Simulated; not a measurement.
# K4Cl4, r2SCAN: a self-consistent calculation at fixed positions

Program: an electronic-structure code (development build), plane waves with its own PAW datasets. The cell is a known structure type with other elements put in, at an estimated volume. It was generated, and needn't be a real material.

## Input

Lengths are in Å, energies in eV and positions fractional. Keys for the starting density, mixing and convergence are left out.

```yaml
crystal:
  lattice:
    - [3.779706, 3.928403, 0.0]
    - [3.779706, -3.928403, 0.0]
    - [0.0, 0.0, -7.270996]
  atoms:
    - { symbol: K, position: [0.41, 0.09, 0.75] }
    - { symbol: K, position: [0.09, 0.41, 0.25] }
    - { symbol: K, position: [0.59, 0.91, 0.25] }
    - { symbol: K, position: [0.91, 0.59, 0.75] }
    - { symbol: Cl, position: [0.088, 0.912, 0.066] }
    - { symbol: Cl, position: [0.412, 0.588, 0.566] }
    - { symbol: Cl, position: [0.912, 0.088, 0.934] }
    - { symbol: Cl, position: [0.588, 0.412, 0.434] }
kpoints:
  mp_grid: { grid: [4, 4, 3], shift: [0.5, 0.5, 0.0] }
magnetization:
  spin_polarized: false
scf:
  occupations: { method: fermi_dirac, width: 0.0448 }
  lower_state_search: "off"
hamiltonian:
  pseudopotentials: { kind: paw }
  xc: r2scan
total_charge: 1
basis:
  ecutwfc: 500
```

## Result

- Free energy: -10505.8938 eV per cell, -1313.2367 eV per atom (its zero depends on the PAW datasets)
- Energy extrapolated to zero smearing: -10505.8726 eV per cell
- Valence electrons: 63
- k-points at the start of the run: 12
- Spin: not polarised

Electrons near each atom are the smooth valence density's integral over a sphere (radii in Å: K 1.40, Cl 1.28). The spheres may overlap, only waves up to 11 Å⁻¹ are summed, and the values aren't ionic charges.

| Atom | Electrons |
|---|---|
| K 1 | 7.86 |
| K 2 | 7.86 |
| K 3 | 7.86 |
| K 4 | 7.86 |
| Cl 5 | 7.01 |
| Cl 6 | 7.01 |
| Cl 7 | 7.01 |
| Cl 8 | 7.01 |

Long-wave Fourier components of the smooth valence density, as its integral over the cell times exp(-iG·r), in electrons:

| h k l | d, Å | Re | Im |
|---|---|---|---|
| 0 1 1 | 4.360 | 15.4 | 0.00 |
| 0 1 -1 | 4.360 | 15.4 | 0.00 |
| 1 0 1 | 4.360 | 15.4 | 0.00 |
| 1 0 -1 | 4.360 | 15.4 | 0.00 |
| 1 -1 0 | 3.928 | -2.40 | 0.00 |
| 1 1 0 | 3.780 | -5.70 | 0.00 |
| 0 0 2 | 3.635 | -11.8 | 0.00 |
| 1 -1 1 | 3.456 | 14.4 | 0.00 |
| 1 -1 -1 | 3.456 | -14.4 | 0.00 |
| 0 1 2 | 3.024 | 5.55 | 0.00 |
| 0 1 -2 | 3.024 | -5.55 | 0.00 |
| 1 0 2 | 3.024 | -5.55 | 0.00 |
| 1 0 -2 | 3.024 | 5.55 | 0.00 |
| 0 2 0 | 2.724 | 13.1 | 0.00 |

This state isn't known to be the ground state.
